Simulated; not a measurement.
# Cl4Ir, a composed functional: a self-consistent calculation at fixed positions

Program: an electronic-structure code (development build), plane waves with its own PAW datasets. The cell is a known structure type with other elements put in, then strained and with its atoms displaced. It was generated, and needn't be a real material.

## Input

Lengths are in Å, energies in eV and positions fractional. Keys for the starting density, mixing and convergence are left out.

```yaml
crystal:
  lattice:
    - [4.076396, 4.359655, -0.026283]
    - [4.072962, -4.356384, 0.017354]
    - [0.004009, 0.018658, -3.653957]
  atoms:
    - { symbol: Cl, position: [0.211923, 0.864906, 0.574888] }
    - { symbol: Cl, position: [0.845472, 0.183907, 0.403207] }
    - { symbol: Ir, position: [0.989022, 0.001768, 0.991543] }
    - { symbol: Cl, position: [0.278419, 0.318781, 0.003192] }
    - { symbol: Cl, position: [0.675377, 0.678977, 0.994631] }
kpoints:
  mp_grid: { grid: [2, 2, 3], shift: [0, 0, 0] }
magnetization:
  spin_polarized: false
scf:
  occupations: { method: fermi_dirac }
hamiltonian:
  pseudopotentials: { kind: paw }
  xc: { exchange: pbesol, correlation: pbesol, exx: { coeff: 0.212 } }
basis:
  ecutwfc: 420
```

## Result

The hybrid ran on the mesh above. Its free energy and density were then corrected to a 3×3×5 mesh, by adding the change that a PBEsol run showed between the two meshes.

- Free energy: -16094.1014 eV per cell, -3218.8203 eV per atom (its zero depends on the PAW datasets)
- Valence electrons: 45
- k-points at the start of the run: 8
- Spin: not polarised

Electrons near each atom are the smooth valence density's integral over a sphere (radii in Å: Cl 1.28, Ir 1.40). The spheres may overlap, only waves up to 11 Å⁻¹ are summed, and the values aren't ionic charges.

| Atom | Electrons |
|---|---|
| Cl 1 | 6.24 |
| Cl 2 | 6.41 |
| Ir 3 | 16.03 |
| Cl 4 | 6.10 |
| Cl 5 | 6.05 |

Long-wave Fourier components of the smooth valence density, as its integral over the cell times exp(-iG·r), in electrons:

| h k l | d, Å | Re | Im |
|---|---|---|---|
| 1 0 0 | 5.955 | 15.3 | -0.43 |
| 0 1 0 | 5.950 | 15.6 | -1.15 |
| 1 -1 0 | 4.358 | 17.2 | 2.52 |
| 1 1 0 | 4.075 | 14.0 | -3.34 |
| 0 0 1 | 3.654 | 12.8 | 0.17 |
| 1 0 1 | 3.126 | 8.56 | 0.79 |
| 0 1 -1 | 3.121 | 7.10 | -0.61 |
| 0 1 1 | 3.106 | 0.50 | 0.90 |
| 1 0 -1 | 3.103 | 2.35 | 1.36 |
| 2 0 0 | 2.978 | 0.22 | 1.28 |
| 0 2 0 | 2.975 | 2.68 | 0.49 |
| 1 -1 1 | 2.814 | 20.7 | 2.37 |
| 1 -1 -1 | 2.786 | 15.2 | 1.04 |
| 2 -1 0 | 2.737 | 1.94 | 2.22 |

This state isn't known to be the ground state.
